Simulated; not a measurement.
# Dy4In2, r2SCAN +U: a self-consistent calculation at fixed positions

Program: an electronic-structure code (development build), plane waves with its own PAW datasets. The cell matches entry 1525488 of the Crystallography Open Database, at 1.032 times its volume per atom.

## Input

Lengths are in Å, energies in eV and positions fractional. Keys for the starting density, mixing and convergence are left out.

```yaml
crystal:
  lattice:
    - [5.39938122, 0.0, 0.0]
    - [-2.69969061, 4.67599753, 0.0]
    - [0.0, 0.0, 6.74745806]
  atoms:
    - { symbol: Dy, position: [0.3333, 0.6667, 0.75] }
    - { symbol: Dy, position: [0.6666, 0.3333, 0.25] }
    - { symbol: In, position: [0.3333, 0.6667, 0.25] }
    - { symbol: In, position: [0.6666, 0.3333, 0.75] }
    - { symbol: Dy, position: [0.0, 0.0, 0.0] }
    - { symbol: Dy, position: [0.0, 0.0, 0.5] }
kpoints:
  mp_grid: { grid: [4, 4, 3], shift: [0.0, 0.0, 0.0] }
magnetization:
  spin_polarized: true
scf:
  occupations: { method: fermi_dirac, width: 0.0162 }
hamiltonian:
  pseudopotentials: { kind: paw }
  xc: r2scan
  hubbard:
    projectors: all-electron-ortho-atomic
    sites: [{ species: Dy, l: f, u_eff: 2.52 }]
basis:
  ecutwfc: 500
```

## Result

- Free energy: -53698.3447 eV per cell, -8949.7241 eV per atom (its zero depends on the PAW datasets)
- Energy extrapolated to zero smearing: -53698.3430 eV per cell
- Valence electrons: 106
- k-points at the start of the run: 26 (the crystal's symmetry wasn't imposed)
- Spin: collinear
- Total spin moment of the cell: about 22.1 μB

Electrons near each atom are the smooth valence density's integral over a sphere (radii in Å: Dy 1.40, In 1.40). The spheres may overlap, only waves up to 11 Å⁻¹ are summed, and the values aren't ionic charges. The spin moments are the program's own, from other spheres that don't overlap.

| Atom | Electrons | Spin moment, μB |
|---|---|---|
| Dy 1 | 17.69 | 5.21 |
| Dy 2 | 17.69 | 5.21 |
| In 3 | 11.56 | -0.11 |
| In 4 | 11.56 | -0.11 |
| Dy 5 | 17.68 | 5.42 |
| Dy 6 | 17.68 | 5.42 |

Long-wave Fourier components of the smooth valence density, as its integral over the cell times exp(-iG·r), in electrons:

| h k l | d, Å | Re | Im |
|---|---|---|---|
| 1 0 0 | 4.676 | 5.68 | -0.01 |
| 1 -1 0 | 4.676 | 5.68 | -0.01 |
| 0 1 0 | 4.676 | 5.70 | 0.00 |
| 1 0 1 | 3.843 | 9.21 | 0.01 |
| 1 0 -1 | 3.843 | -9.20 | -0.01 |
| 1 -1 1 | 3.843 | -9.21 | -0.01 |
| 1 -1 -1 | 3.843 | 9.20 | 0.01 |
| 0 1 1 | 3.843 | -9.20 | 0.00 |
| 0 1 -1 | 3.843 | 9.20 | 0.00 |
| 0 0 2 | 3.374 | -16.8 | 0.00 |
| 1 0 2 | 2.736 | 41.7 | 0.00 |
| 1 0 -2 | 2.736 | 41.7 | 0.00 |
| 1 -1 2 | 2.736 | 41.7 | 0.00 |
| 1 -1 -2 | 2.736 | 41.7 | 0.00 |

This state isn't known to be the ground state. An open f shell has many self-consistent states, and a run often ends in a higher one.
